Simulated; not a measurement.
# SnCd3Ag, PBE with spin-orbit coupling: a self-consistent calculation at fixed positions

Program: an electronic-structure code (development build), plane waves with its own PAW datasets. The cell is a known structure type with other elements put in, at an estimated volume. It was generated, and needn't be a real material.

## Input

Lengths are in Å, energies in eV and positions fractional. Keys for the starting density, mixing and convergence are left out.

```yaml
crystal:
  lattice:
    - [5.564128, 0.0, 0.0]
    - [0.0, 5.564128, 0.0]
    - [0.0, 0.0, 5.564128]
  atoms:
    - { symbol: Sn, position: [0.5, 0.5, 0.5] }
    - { symbol: Cd, position: [0.0, 0.5, 0.5] }
    - { symbol: Cd, position: [0.5, 0.0, 0.5] }
    - { symbol: Cd, position: [0.5, 0.5, 0.0] }
    - { symbol: Ag, position: [0.0, 0.0, 0.0] }
kpoints:
  mp_grid: { grid: [3, 3, 3], shift: [0.5, 0.5, 0.5] }
magnetization:
  noncollinear: true
  spin_orbit: true
scf:
  occupations: { method: fermi_dirac, width: 0.0403 }
hamiltonian:
  pseudopotentials: { kind: paw_fr }
  xc: pbe
basis:
  ecutwfc: 420
```

## Result

- Free energy: -38387.4992 eV per cell, -7677.4998 eV per atom (its zero depends on the PAW datasets)
- Energy extrapolated to zero smearing: -38387.4810 eV per cell
- Valence electrons: 93
- k-points at the start of the run: 4
- Spin: spinor wavefunctions, with every site's spin moment under 0.01 μB

Electrons near each atom are the smooth valence density's integral over a sphere (radii in Å: Sn 1.40, Cd 1.40, Ag 1.40). The spheres may overlap, only waves up to 11 Å⁻¹ are summed, and the values aren't ionic charges.

| Atom | Electrons |
|---|---|
| Sn 1 | 12.39 |
| Cd 2 | 18.64 |
| Cd 3 | 18.64 |
| Cd 4 | 18.64 |
| Ag 5 | 17.85 |

Long-wave Fourier components of the smooth valence density, as its integral over the cell times exp(-iG·r), in electrons:

| h k l | d, Å | Re | Im |
|---|---|---|---|
| 0 0 1 | 5.564 | -12.4 | 0.00 |
| 0 1 0 | 5.564 | -12.4 | 0.00 |
| 1 0 0 | 5.564 | -12.4 | 0.00 |
| 0 1 1 | 3.934 | 9.24 | 0.00 |
| 0 1 -1 | 3.934 | 9.24 | 0.00 |
| 1 0 1 | 3.934 | 9.24 | 0.00 |
| 1 0 -1 | 3.934 | 9.24 | 0.00 |
| 1 1 0 | 3.934 | 9.24 | 0.00 |
| 1 -1 0 | 3.934 | 9.24 | 0.00 |
| 1 1 1 | 3.212 | 46.7 | 0.00 |
| 1 1 -1 | 3.212 | 46.7 | 0.00 |
| 1 -1 1 | 3.212 | 46.7 | 0.00 |
| 1 -1 -1 | 3.212 | 46.7 | 0.00 |
| 0 0 2 | 2.782 | 57.8 | 0.00 |

This state isn't known to be the ground state.
